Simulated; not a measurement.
# Sr2Co2O6, PBEsol: a self-consistent calculation at fixed positions

Program: an electronic-structure code (development build), plane waves with its own PAW datasets. The cell is a slab in vacuum. It was generated, and needn't be a real material.

## Input

Lengths are in Å, energies in eV and positions fractional. Keys for the starting density, mixing and convergence are left out.

```yaml
crystal:
  lattice:
    - [3.862206, 0.0, 0.0]
    - [-0.159659, -3.758823, 0.0]
    - [0.0, 0.0, 23.11935919]
  atoms:
    - { symbol: Sr, position: [0.017024, 0.095654, 0.36765725] }
    - { symbol: Sr, position: [0.086711, 0.031351, 0.54522388] }
    - { symbol: Co, position: [0.531074, 0.491163, 0.45958335] }
    - { symbol: Co, position: [0.593692, 0.579041, 0.63234275] }
    - { symbol: O, position: [0.080556, 0.576662, 0.46149135] }
    - { symbol: O, position: [0.091814, 0.513525, 0.61985193] }
    - { symbol: O, position: [0.514904, 0.52985, 0.3728816] }
    - { symbol: O, position: [0.538638, 0.522708, 0.53340516] }
    - { symbol: O, position: [0.557327, 0.971513, 0.46590357] }
    - { symbol: O, position: [0.592653, 0.02992, 0.62165454] }
kpoints:
  mp_grid: { grid: [5, 5, 1], shift: [0.5, 0.0, 0.0] }
magnetization:
  spin_polarized: false
scf:
  occupations: { method: gaussian, width: 0.0139 }
hamiltonian:
  pseudopotentials: { kind: paw }
  xc: pbesol
efield:
  axis: 3
  dipole_correction: true
  amplitude: -0.244
basis:
  ecutwfc: 420
```

## Result

- Free energy: -20533.1086 eV per cell, -2053.3109 eV per atom (its zero depends on the PAW datasets)
- Energy extrapolated to zero smearing: -20533.1066 eV per cell
- Valence electrons: 90
- k-points at the start of the run: 13
- Spin: not polarised

Electrons near each atom are the smooth valence density's integral over a sphere (radii in Å: Sr 1.40, Co 1.39, O 0.95). The spheres may overlap, only waves up to 11 Å⁻¹ are summed, and the values aren't ionic charges.

| Atom | Electrons |
|---|---|
| Sr 1 | 8.03 |
| Sr 2 | 8.14 |
| Co 3 | 18.25 |
| Co 4 | 17.18 |
| O 5 | 5.60 |
| O 6 | 5.52 |
| O 7 | 5.55 |
| O 8 | 5.64 |
| O 9 | 5.60 |
| O 10 | 5.59 |

Long-wave Fourier components of the smooth valence density, as its integral over the cell times exp(-iG·r), in electrons:

| h k l | d, Å | Re | Im |
|---|---|---|---|
| 0 0 1 | 23.119 | -74.2 | 6.28 |
| 0 0 2 | 11.560 | 36.5 | -7.20 |
| 0 0 3 | 7.707 | 0.52 | 0.71 |
| 0 0 4 | 5.780 | -17.7 | 10.6 |
| 0 0 5 | 4.624 | 11.0 | -21.0 |
| 1 0 0 | 3.859 | -24.2 | 7.55 |
| 0 0 6 | 3.853 | 7.70 | 24.9 |
| 1 0 1 | 3.806 | 15.7 | -10.4 |
| 1 0 -1 | 3.806 | 25.1 | 0.07 |
| 0 1 0 | 3.759 | -24.6 | 5.68 |
| 0 1 1 | 3.710 | 14.9 | -9.10 |
| 0 1 -1 | 3.710 | 25.7 | 0.21 |
| 1 0 2 | 3.660 | -5.76 | 4.23 |
| 1 0 -2 | 3.660 | -16.9 | -5.03 |

This state isn't known to be the ground state.
